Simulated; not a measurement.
# BaNiF3, LDA: a self-consistent calculation at fixed positions

Program: an electronic-structure code (development build), plane waves with its own PAW datasets. The cell is a known structure type with other elements put in, then strained and with its atoms displaced. It was generated, and needn't be a real material.

## Input

Lengths are in Å, energies in eV and positions fractional. Keys for the starting density, mixing and convergence are left out.

```yaml
crystal:
  lattice:
    - [4.147372, -0.006283, -0.001071]
    - [-0.006283, 4.150339, -0.00216]
    - [-0.001071, -0.00216, 4.14749]
  atoms:
    - { symbol: Ba, position: [0.498362, 0.495972, 0.497278] }
    - { symbol: Ni, position: [0.012218, 0.99939, 0.003225] }
    - { symbol: F, position: [0.009878, 0.501664, 0.004368] }
    - { symbol: F, position: [0.48508, 0.00057, 0.991008] }
    - { symbol: F, position: [0.993202, 0.999241, 0.504313] }
kpoints:
  mp_grid: { grid: [4, 4, 4], shift: [0.0, 0.0, 0.0] }
magnetization:
  spin_polarized: false
scf:
  occupations: { method: tetrahedron }
  lower_state_search: "off"
hamiltonian:
  pseudopotentials: { kind: paw }
  xc: lda
basis:
  ecutwfc: 420
```

## Result

- Free energy: -13937.8210 eV per cell, -2787.5642 eV per atom (its zero depends on the PAW datasets)
- Valence electrons: 49
- k-points at the start of the run: 36
- Spin: not polarised

Electrons near each atom are the smooth valence density's integral over a sphere (radii in Å: Ba 1.40, Ni 1.38, F 0.96). The spheres may overlap, only waves up to 11 Å⁻¹ are summed, and the values aren't ionic charges.

| Atom | Electrons |
|---|---|
| Ba 1 | 7.30 |
| Ni 2 | 17.78 |
| F 3 | 6.67 |
| F 4 | 6.68 |
| F 5 | 6.67 |

Long-wave Fourier components of the smooth valence density, as its integral over the cell times exp(-iG·r), in electrons:

| h k l | d, Å | Re | Im |
|---|---|---|---|
| 0 1 0 | 4.150 | 16.2 | -0.01 |
| 0 0 1 | 4.147 | 16.2 | -0.06 |
| 1 0 0 | 4.147 | 16.2 | -1.93 |
| 1 -1 0 | 2.938 | 11.4 | -1.17 |
| 0 1 -1 | 2.935 | 11.4 | -0.24 |
| 1 0 -1 | 2.933 | 11.4 | -1.54 |
| 0 1 1 | 2.932 | 11.4 | 0.53 |
| 1 0 1 | 2.932 | 11.4 | -2.60 |
| 1 1 0 | 2.929 | 11.4 | -0.70 |
| 1 -1 1 | 2.398 | -4.07 | -1.62 |
| 1 -1 -1 | 2.397 | -4.08 | -1.04 |
| 1 1 -1 | 2.394 | -4.06 | -0.96 |
| 1 1 1 | 2.391 | -4.03 | -1.54 |
| 0 2 0 | 2.075 | 24.4 | 0.06 |

This state isn't known to be the ground state.
